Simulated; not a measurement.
# CdSnNa2O4, PBE: a self-consistent calculation at fixed positions

Program: an electronic-structure code (development build), plane waves with its own PAW datasets. The cell is a known structure type with other elements put in, at an estimated volume. It was generated, and needn't be a real material.

## Input

Lengths are in Å, energies in eV and positions fractional. Keys for the starting density, mixing and convergence are left out.

```yaml
crystal:
  lattice:
    - [4.130203, 4.192054, 0.0]
    - [4.130203, -4.192054, 0.0]
    - [4.136522, 0.0, -4.161147]
  atoms:
    - { symbol: Cd, position: [0.0054, 0.9946, 0.5] }
    - { symbol: Sn, position: [0.25505, 0.74495, 0.0] }
    - { symbol: Na, position: [0.7966, 0.2034, 0.0] }
    - { symbol: Na, position: [0.5373, 0.4627, 0.5] }
    - { symbol: O, position: [0.6156, 0.8502, 0.9741] }
    - { symbol: O, position: [0.1498, 0.3844, 0.0259] }
    - { symbol: O, position: [0.3335, 0.0803, 0.5618] }
    - { symbol: O, position: [0.9197, 0.6665, 0.4382] }
kpoints:
  mp_grid: { grid: [4, 4, 4], shift: [0.0, 0.0, 0.5] }
magnetization:
  spin_polarized: false
scf:
  occupations: { method: fermi_dirac, width: 0.0451 }
  lower_state_search: "off"
hamiltonian:
  pseudopotentials: { kind: paw }
  xc: pbe
basis:
  ecutwfc: 420
```

## Result

- Free energy: -19522.1359 eV per cell, -2440.2670 eV per atom (its zero depends on the PAW datasets)
- Energy extrapolated to zero smearing: -19522.1359 eV per cell
- Valence electrons: 76
- k-points at the start of the run: 20
- Spin: not polarised

Electrons near each atom are the smooth valence density's integral over a sphere (radii in Å: Cd 1.40, Sn 1.40, Na 1.40, O 0.95). The spheres may overlap, only waves up to 11 Å⁻¹ are summed, and the values aren't ionic charges.

| Atom | Electrons |
|---|---|
| Cd 1 | 18.73 |
| Sn 2 | 12.28 |
| Na 3 | 8.21 |
| Na 4 | 8.33 |
| O 5 | 5.55 |
| O 6 | 5.55 |
| O 7 | 5.55 |
| O 8 | 5.55 |

Long-wave Fourier components of the smooth valence density, as its integral over the cell times exp(-iG·r), in electrons:

| h k l | d, Å | Re | Im |
|---|---|---|---|
| 0 1 1 | 4.807 | -8.59 | 7.47 |
| 1 0 1 | 4.807 | -8.59 | -7.47 |
| 0 1 0 | 4.802 | 12.3 | 5.03 |
| 1 0 0 | 4.802 | 12.3 | -5.03 |
| 1 -1 0 | 4.192 | 7.13 | 0.26 |
| 0 0 1 | 4.161 | -5.30 | 0.00 |
| 1 1 1 | 4.130 | -5.34 | 0.00 |
| 1 -1 1 | 2.953 | -31.6 | 25.2 |
| 1 -1 -1 | 2.953 | -31.6 | 25.2 |
| 0 2 1 | 2.942 | -33.5 | 9.11 |
| 2 0 1 | 2.942 | -33.5 | -9.11 |
| 1 1 2 | 2.934 | 18.0 | 0.00 |
| 1 1 0 | 2.929 | 18.0 | 0.00 |
| 1 -2 -1 | 2.523 | -10.6 | -2.22 |

This state isn't known to be the ground state.
